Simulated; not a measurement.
# LiC2O6ClMn2Sr2Sn2, r2SCAN: a self-consistent calculation at fixed positions

Program: an electronic-structure code (development build), plane waves with its own PAW datasets. The cell is a stack of two films. It was generated, and needn't be a real material.

## Input

Lengths are in Å, energies in eV and positions fractional. Keys for the starting density, mixing and convergence are left out.

```yaml
crystal:
  lattice:
    - [7.274277, 0.000259, -0.000872]
    - [-0.000169, -4.752761, 0.000324]
    - [-0.001172, -0.000666, 9.773979]
  atoms:
    - { symbol: Li, position: [0.804978, 0.004539, 0.347342] }
    - { symbol: C, position: [0.797597, 0.994272, 0.068015] }
    - { symbol: C, position: [0.801648, 0.500065, 0.210967] }
    - { symbol: O, position: [0.931315, 0.642656, 0.346706] }
    - { symbol: O, position: [0.929471, 0.668323, 0.08138] }
    - { symbol: O, position: [0.934771, 0.165038, 0.19416] }
    - { symbol: O, position: [0.662377, 0.307873, 0.080719] }
    - { symbol: O, position: [0.664886, 0.811946, 0.192132] }
    - { symbol: O, position: [0.665797, 0.355277, 0.346168] }
    - { symbol: Cl, position: [0.298597, 0.001767, 0.35004] }
    - { symbol: Mn, position: [0.757499, 0.301922, 0.583682] }
    - { symbol: Mn, position: [0.760059, 0.801714, 0.824622] }
    - { symbol: Sr, position: [0.431217, 0.303771, 0.828413] }
    - { symbol: Sr, position: [0.083796, 0.803984, 0.582362] }
    - { symbol: Sn, position: [0.972742, 0.300452, 0.827286] }
    - { symbol: Sn, position: [0.549649, 0.796747, 0.581882] }
kpoints:
  mp_grid: { grid: [3, 4, 2], shift: [0.5, 0.0, 0.5] }
magnetization:
  spin_polarized: false
scf:
  occupations: { method: fermi_dirac }
  lower_state_search: "off"
hamiltonian:
  pseudopotentials: { kind: paw }
  xc: r2scan
basis:
  ecutwfc: 500
```

## Result

- Free energy: -32175.1412 eV per cell, -2010.9463 eV per atom (its zero depends on the PAW datasets)
- Energy extrapolated to zero smearing: -32174.8579 eV per cell
- Valence electrons: 132
- k-points at the start of the run: 12
- Spin: not polarised

Electrons near each atom are the smooth valence density's integral over a sphere (radii in Å: Li 1.40, C 1.06, O 0.95, Cl 1.28, Mn 1.40, Sr 1.40, Sn 1.40). The spheres may overlap, only waves up to 11 Å⁻¹ are summed, and the values aren't ionic charges.

| Atom | Electrons |
|---|---|
| Li 1 | 3.70 |
| C 2 | 3.29 |
| C 3 | 3.32 |
| O 4 | 5.45 |
| O 5 | 5.42 |
| O 6 | 5.45 |
| O 7 | 5.43 |
| O 8 | 5.46 |
| O 9 | 5.40 |
| Cl 10 | 6.07 |
| Mn 11 | 14.04 |
| Mn 12 | 14.03 |
| Sr 13 | 7.96 |
| Sr 14 | 8.00 |
| Sn 15 | 12.18 |
| Sn 16 | 12.16 |

Long-wave Fourier components of the smooth valence density, as its integral over the cell times exp(-iG·r), in electrons:

| h k l | d, Å | Re | Im |
|---|---|---|---|
| 0 0 1 | 9.774 | -8.36 | 11.0 |
| 1 0 0 | 7.274 | 9.62 | 51.2 |
| 1 0 -1 | 5.836 | 9.31 | 6.94 |
| 1 0 1 | 5.835 | 8.83 | 1.70 |
| 0 0 2 | 4.887 | -12.0 | -3.95 |
| 0 1 0 | 4.753 | 1.08 | 0.03 |
| 0 1 1 | 4.274 | -0.99 | -7.90 |
| 0 1 -1 | 4.274 | -4.36 | -4.09 |
| 1 0 -2 | 4.057 | -17.1 | -9.09 |
| 1 0 2 | 4.056 | 4.54 | 0.60 |
| 1 -1 0 | 3.979 | -4.91 | -3.79 |
| 1 1 0 | 3.979 | -3.35 | -8.45 |
| 1 -1 -1 | 3.686 | 29.8 | 1.32 |
| 1 1 -1 | 3.685 | -13.5 | 17.0 |

This state isn't known to be the ground state.
